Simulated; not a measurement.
# Ag4O4S4La4, r2SCAN: a self-consistent calculation at fixed positions

Program: an electronic-structure code (development build), plane waves with its own PAW datasets. The cell is a slab in vacuum. It was generated, and needn't be a real material.

## Input

Lengths are in Å, energies in eV and positions fractional. Keys for the starting density, mixing and convergence are left out.

```yaml
crystal:
  lattice:
    - [4.084221, 0.0, 0.0]
    - [-0.025033, -4.264562, 0.0]
    - [0.0, 0.0, 33.3766785]
  atoms:
    - { symbol: Ag, position: [0.269868, 0.735076, 0.34552301] }
    - { symbol: Ag, position: [0.321537, 0.746871, 0.61618524] }
    - { symbol: Ag, position: [0.809428, 0.255662, 0.34006208] }
    - { symbol: Ag, position: [0.866272, 0.25616, 0.60939438] }
    - { symbol: O, position: [0.293988, 0.713308, 0.47978675] }
    - { symbol: O, position: [0.312447, 0.764278, 0.74517635] }
    - { symbol: O, position: [0.817488, 0.259363, 0.47427511] }
    - { symbol: O, position: [0.878785, 0.226007, 0.74533116] }
    - { symbol: S, position: [0.306078, 0.240966, 0.40038226] }
    - { symbol: S, position: [0.332923, 0.213419, 0.66604255] }
    - { symbol: S, position: [0.738958, 0.732462, 0.29797429] }
    - { symbol: S, position: [0.824378, 0.714139, 0.56519537] }
    - { symbol: La, position: [0.316279, 0.253579, 0.25466884] }
    - { symbol: La, position: [0.323252, 0.229115, 0.5207646] }
    - { symbol: La, position: [0.770333, 0.759536, 0.44163352] }
    - { symbol: La, position: [0.840072, 0.757947, 0.71202415] }
kpoints:
  mp_grid: { grid: [5, 4, 1], shift: [0.5, 0.0, 0.0] }
magnetization:
  spin_polarized: false
scf:
  occupations: { method: gaussian, width: 0.0371 }
  lower_state_search: "off"
hamiltonian:
  pseudopotentials: { kind: paw }
  xc: r2scan
efield:
  axis: 3
  dipole_correction: true
basis:
  ecutwfc: 500
```

## Result

- Free energy: -61384.0233 eV per cell, -3836.5015 eV per atom (its zero depends on the PAW datasets)
- Energy extrapolated to zero smearing: -61384.0192 eV per cell
- Valence electrons: 168
- k-points at the start of the run: 11
- Spin: not polarised

Electrons near each atom are the smooth valence density's integral over a sphere (radii in Å: Ag 1.40, O 0.95, S 1.32, La 1.40). The spheres may overlap, only waves up to 11 Å⁻¹ are summed, and the values aren't ionic charges.

| Atom | Electrons |
|---|---|
| Ag 1 | 18.08 |
| Ag 2 | 18.07 |
| Ag 3 | 18.07 |
| Ag 4 | 18.09 |
| O 5 | 5.68 |
| O 6 | 5.45 |
| O 7 | 5.67 |
| O 8 | 5.39 |
| S 9 | 5.24 |
| S 10 | 5.23 |
| S 11 | 5.39 |
| S 12 | 5.37 |
| La 13 | 8.10 |
| La 14 | 8.06 |
| La 15 | 8.20 |
| La 16 | 8.27 |

Long-wave Fourier components of the smooth valence density, as the integral over the cell of the density times exp(-iG·r), in electrons:

| h k l | d, Å | Re | Im |
|---|---|---|---|
| 0 0 1 | 33.377 | -101 | -1.13 |
| 0 0 2 | 16.688 | -13.2 | -0.13 |
| 0 0 3 | 11.126 | 49.1 | 8.59 |
| 0 0 4 | 8.344 | -19.0 | -20.3 |
| 0 0 5 | 6.675 | -0.29 | 15.0 |
| 0 0 6 | 5.563 | 3.24 | 18.3 |
| 0 0 7 | 4.768 | -19.8 | -53.0 |
| 0 1 0 | 4.265 | -1.99 | 0.01 |
| 0 1 1 | 4.230 | -4.60 | 3.27 |
| 0 1 -1 | 4.230 | 9.34 | -4.11 |
| 0 0 8 | 4.172 | 30.7 | 50.2 |
| 0 1 2 | 4.132 | -2.93 | -2.67 |
| 0 1 -2 | 4.132 | -0.82 | 0.73 |
| 1 0 0 | 4.084 | 6.81 | -4.08 |

This state isn't known to be the ground state.
